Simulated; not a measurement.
# As2SeZn2, r2SCAN: a self-consistent calculation at fixed positions

Program: an electronic-structure code (development build), plane waves with its own PAW datasets. The cell is a known structure type with other elements put in, at an estimated volume. It was generated, and needn't be a real material.

## Input

Lengths are in Å, energies in eV and positions fractional. Keys for the starting density, mixing and convergence are left out.

```yaml
crystal:
  lattice:
    - [4.186743, 0.0, 0.0]
    - [-2.093371, 3.625828, 0.0]
    - [0.0, 0.0, 7.051674]
  atoms:
    - { symbol: As, position: [0.3333, 0.6667, 0.2583] }
    - { symbol: As, position: [0.6667, 0.3333, 0.7417] }
    - { symbol: Se, position: [0.0, 0.0, 0.0] }
    - { symbol: Zn, position: [0.3333, 0.6667, 0.6303] }
    - { symbol: Zn, position: [0.6667, 0.3333, 0.3697] }
kpoints:
  mp_grid: { grid: [5, 5, 3], shift: [0.0, 0.0, 0.0] }
magnetization:
  spin_polarized: false
scf:
  occupations: { method: fermi_dirac, width: 0.0943 }
  lower_state_search: "off"
hamiltonian:
  pseudopotentials: { kind: paw }
  xc: r2scan
basis:
  ecutwfc: 500
```

## Result

- Free energy: -21857.8430 eV per cell, -4371.5686 eV per atom (its zero depends on the PAW datasets)
- Energy extrapolated to zero smearing: -21857.8120 eV per cell
- Valence electrons: 70
- k-points at the start of the run: 24
- Spin: not polarised

Electrons near each atom are the smooth valence density's integral over a sphere (radii in Å: As 1.40, Se 1.40, Zn 1.40). The spheres may overlap, only waves up to 11 Å⁻¹ are summed, and the values aren't ionic charges.

| Atom | Electrons |
|---|---|
| As 1 | 14.01 |
| As 2 | 14.01 |
| Se 3 | 14.66 |
| Zn 4 | 11.24 |
| Zn 5 | 11.24 |

Long-wave Fourier components of the smooth valence density, as its integral over the cell times exp(-iG·r), in electrons:

| h k l | d, Å | Re | Im |
|---|---|---|---|
| 0 0 1 | 7.052 | -1.80 | 0.00 |
| 1 0 0 | 3.626 | -8.35 | 0.00 |
| 0 1 0 | 3.626 | -8.35 | 0.00 |
| 1 -1 0 | 3.626 | -8.37 | 0.00 |
| 0 0 2 | 3.526 | -11.3 | 0.00 |
| 1 0 1 | 3.224 | 10.8 | 0.00 |
| 1 0 -1 | 3.224 | 25.0 | 0.00 |
| 0 1 1 | 3.224 | 25.0 | 0.00 |
| 0 1 -1 | 3.224 | 10.8 | 0.00 |
| 1 -1 1 | 3.224 | 25.0 | 0.00 |
| 1 -1 -1 | 3.224 | 10.8 | 0.00 |
| 0 1 2 | 2.528 | 30.3 | 0.00 |
| 0 1 -2 | 2.528 | 7.36 | 0.00 |
| 1 0 2 | 2.528 | 7.36 | 0.00 |

This state isn't known to be the ground state.
